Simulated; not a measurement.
# Ag2Ge2Ca, r2SCAN: a self-consistent calculation at fixed positions

Program: an electronic-structure code (development build), plane waves with its own PAW datasets. The cell matches entry 7209366 of the Crystallography Open Database, at 0.999 times its volume per atom.

## Input

Lengths are in Å, energies in eV and positions fractional. Keys for the starting density, mixing and convergence are left out.

```yaml
crystal:
  lattice:
    - [0.0, 4.328266, 0.0]
    - [4.328266, 0.0, 0.0]
    - [2.164133, 2.164133, -5.462812]
  atoms:
    - { symbol: Ag, position: [0.75, 0.25, 0.5] }
    - { symbol: Ag, position: [0.25, 0.75, 0.5] }
    - { symbol: Ge, position: [0.389, 0.389, 0.222] }
    - { symbol: Ge, position: [0.611, 0.611, 0.778] }
    - { symbol: Ca, position: [0.0, 0.0, 0.0] }
kpoints:
  mp_grid: { grid: [5, 5, 4], shift: [0.5, 0.5, 0.5] }
magnetization:
  spin_polarized: false
scf:
  occupations: { method: fermi_dirac }
  lower_state_search: "off"
hamiltonian:
  pseudopotentials: { kind: paw }
  xc: r2scan
basis:
  ecutwfc: 500
```

## Result

- Free energy: -25636.9900 eV per cell, -5127.3980 eV per atom (its zero depends on the PAW datasets)
- Energy extrapolated to zero smearing: -25636.9604 eV per cell
- Valence electrons: 76
- k-points at the start of the run: 30
- Spin: not polarised

Electrons near each atom are the smooth valence density's integral over a sphere (radii in Å: Ag 1.40, Ge 1.40, Ca 1.40). The spheres may overlap, only waves up to 11 Å⁻¹ are summed, and the values aren't ionic charges.

| Atom | Electrons |
|---|---|
| Ag 1 | 18.17 |
| Ag 2 | 18.17 |
| Ge 3 | 13.08 |
| Ge 4 | 13.08 |
| Ca 5 | 8.37 |

Long-wave Fourier components of the smooth valence density, as its integral over the cell times exp(-iG·r), in electrons:

| h k l | d, Å | Re | Im |
|---|---|---|---|
| 0 0 1 | 5.463 | -20.9 | 0.00 |
| 0 1 0 | 4.024 | -10.3 | 0.00 |
| 0 1 1 | 4.024 | -10.3 | 0.00 |
| 1 0 0 | 4.024 | -10.3 | 0.00 |
| 1 0 1 | 4.024 | -10.3 | 0.00 |
| 1 1 1 | 3.061 | -0.47 | 0.00 |
| 1 -1 0 | 3.061 | -0.47 | 0.00 |
| 0 1 2 | 2.787 | 14.4 | 0.00 |
| 0 1 -1 | 2.787 | 14.4 | 0.00 |
| 1 0 2 | 2.787 | 14.4 | 0.00 |
| 1 0 -1 | 2.787 | 14.4 | 0.00 |
| 0 0 2 | 2.731 | 11.4 | 0.00 |
| 1 1 0 | 2.670 | 31.2 | 0.00 |
| 1 1 2 | 2.670 | 31.2 | 0.00 |

This state isn't known to be the ground state.
